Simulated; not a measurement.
# Ge2BaAl2, r2SCAN: a self-consistent calculation at fixed positions

Program: an electronic-structure code (development build), plane waves with its own PAW datasets. The cell is strained, with displaced atoms. It was generated, and needn't be a real material.

## Input

Lengths are in Å, energies in eV and positions fractional. Keys for the starting density, mixing and convergence are left out.

```yaml
crystal:
  lattice:
    - [0.007119, 4.033228, -0.064249]
    - [4.368962, 0.007119, -0.146456]
    - [2.42344, 2.12344, -7.150661]
  atoms:
    - { symbol: Ge, position: [0.322634, 0.348372, 0.245505] }
    - { symbol: Ge, position: [0.668364, 0.67501, 0.728725] }
    - { symbol: Ba, position: [0.009563, 0.972831, 0.035425] }
    - { symbol: Al, position: [0.763363, 0.271616, 0.456406] }
    - { symbol: Al, position: [0.24195, 0.775487, 0.490732] }
kpoints:
  mp_grid: { grid: [5, 5, 3], shift: [0.5, 0.5, 0.5] }
magnetization:
  spin_polarized: false
scf:
  occupations: { method: cold, width: 0.0735 }
  lower_state_search: "off"
hamiltonian:
  pseudopotentials: { kind: paw }
  xc: r2scan
basis:
  ecutwfc: 500
```

## Result

- Free energy: -15652.4267 eV per cell, -3130.4853 eV per atom (its zero depends on the PAW datasets)
- Energy extrapolated to zero smearing: -15652.4266 eV per cell
- Valence electrons: 44
- k-points at the start of the run: 38
- Spin: not polarised

Electrons near each atom are the smooth valence density's integral over a sphere (radii in Å: Ge 1.40, Ba 1.40, Al 1.40). The spheres may overlap, only waves up to 11 Å⁻¹ are summed, and the values aren't ionic charges.

| Atom | Electrons |
|---|---|
| Ge 1 | 13.19 |
| Ge 2 | 12.91 |
| Ba 3 | 7.39 |
| Al 4 | 2.09 |
| Al 5 | 2.04 |

Long-wave Fourier components of the smooth valence density, as the integral over the cell of the density times exp(-iG·r), in electrons:

| h k l | d, Å | Re | Im |
|---|---|---|---|
| 0 0 1 | 7.031 | 1.95 | -2.58 |
| 0 1 1 | 4.247 | -13.9 | -0.44 |
| 0 1 0 | 4.089 | -6.52 | 1.74 |
| 1 0 1 | 3.907 | -14.1 | -3.50 |
| 1 0 0 | 3.845 | -5.25 | -0.64 |
| 0 0 2 | 3.515 | -15.4 | -4.85 |
| 0 1 2 | 3.305 | 16.6 | 0.13 |
| 1 0 2 | 3.104 | 13.9 | 0.34 |
| 0 1 -1 | 3.092 | 20.6 | -1.39 |
| 1 0 -1 | 3.012 | 20.8 | -0.39 |
| 1 1 1 | 2.963 | 19.4 | 0.29 |
| 1 -1 0 | 2.958 | 21.5 | 1.10 |
| 1 1 2 | 2.800 | 11.3 | 0.05 |
| 1 -1 -1 | 2.749 | 1.34 | -0.03 |

This state isn't known to be the ground state.
